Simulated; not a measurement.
# CoCl, a composed functional: a self-consistent calculation at fixed positions

Program: an electronic-structure code (development build), plane waves with its own PAW datasets. The cell is a known structure type with other elements put in, at an estimated volume. It was generated, and needn't be a real material.

## Input

Lengths are in Å, energies in eV and positions fractional. Keys for the starting density, mixing and convergence are left out.

```yaml
crystal:
  lattice:
    - [0.0, 2.73422053, 2.73422053]
    - [2.73422053, 0.0, 2.73422053]
    - [2.73422053, 2.73422053, 0.0]
  atoms:
    - { symbol: Co, position: [0.0, 0.0, 0.0], spin: 3.0 }
    - { symbol: Cl, position: [0.5, 0.5, 0.5] }
kpoints:
  mp_grid: { grid: [6, 6, 6], shift: [0, 0, 0] }
magnetization:
  spin_polarized: true
scf:
  occupations: { method: fermi_dirac }
hamiltonian:
  pseudopotentials: { kind: paw }
  xc:
    exchange: pbe
    correlation: pbe
    exx: { coeff: 0.391, omega: 0.236 }
basis:
  ecutwfc: 420
```

## Result

- Free energy: -6205.5224 eV per cell, -3102.7612 eV per atom (its zero depends on the PAW datasets)
- Energy extrapolated to zero smearing: -6205.5224 eV per cell
- Valence electrons: 24
- k-points at the start of the run: 16
- Spin: collinear
- Total spin moment of the cell: about 2.0 μB

Electrons near each atom are the smooth valence density's integral over a sphere (radii in Å: Co 1.39, Cl 1.28). The spheres may overlap, only waves up to 11 Å⁻¹ are summed, and the values aren't ionic charges. The spin moments are the program's own, from other spheres that don't overlap.

| Atom | Electrons | Spin moment, μB |
|---|---|---|
| Co 1 | 15.93 | 1.95 |
| Cl 2 | 6.21 | 0.03 |

Long-wave Fourier components of the smooth valence density, as its integral over the cell times exp(-iG·r), in electrons:

| h k l | d, Å | Re | Im |
|---|---|---|---|
| 0 0 1 | 3.157 | 9.20 | 0.00 |
| 0 1 0 | 3.157 | 9.20 | 0.00 |
| 1 0 0 | 3.157 | 9.20 | 0.00 |
| 1 1 1 | 3.157 | 9.20 | 0.00 |
| 0 1 1 | 2.734 | 15.1 | 0.00 |
| 1 0 1 | 2.734 | 15.1 | 0.00 |
| 1 1 0 | 2.734 | 15.1 | 0.00 |
| 0 1 -1 | 1.933 | 10.8 | 0.00 |
| 1 0 -1 | 1.933 | 10.8 | 0.00 |
| 1 1 2 | 1.933 | 10.8 | 0.00 |
| 1 2 1 | 1.933 | 10.8 | 0.00 |
| 1 -1 0 | 1.933 | 10.8 | 0.00 |
| 2 1 1 | 1.933 | 10.8 | 0.00 |
| 0 1 2 | 1.649 | 7.64 | 0.00 |

This state isn't known to be the ground state.
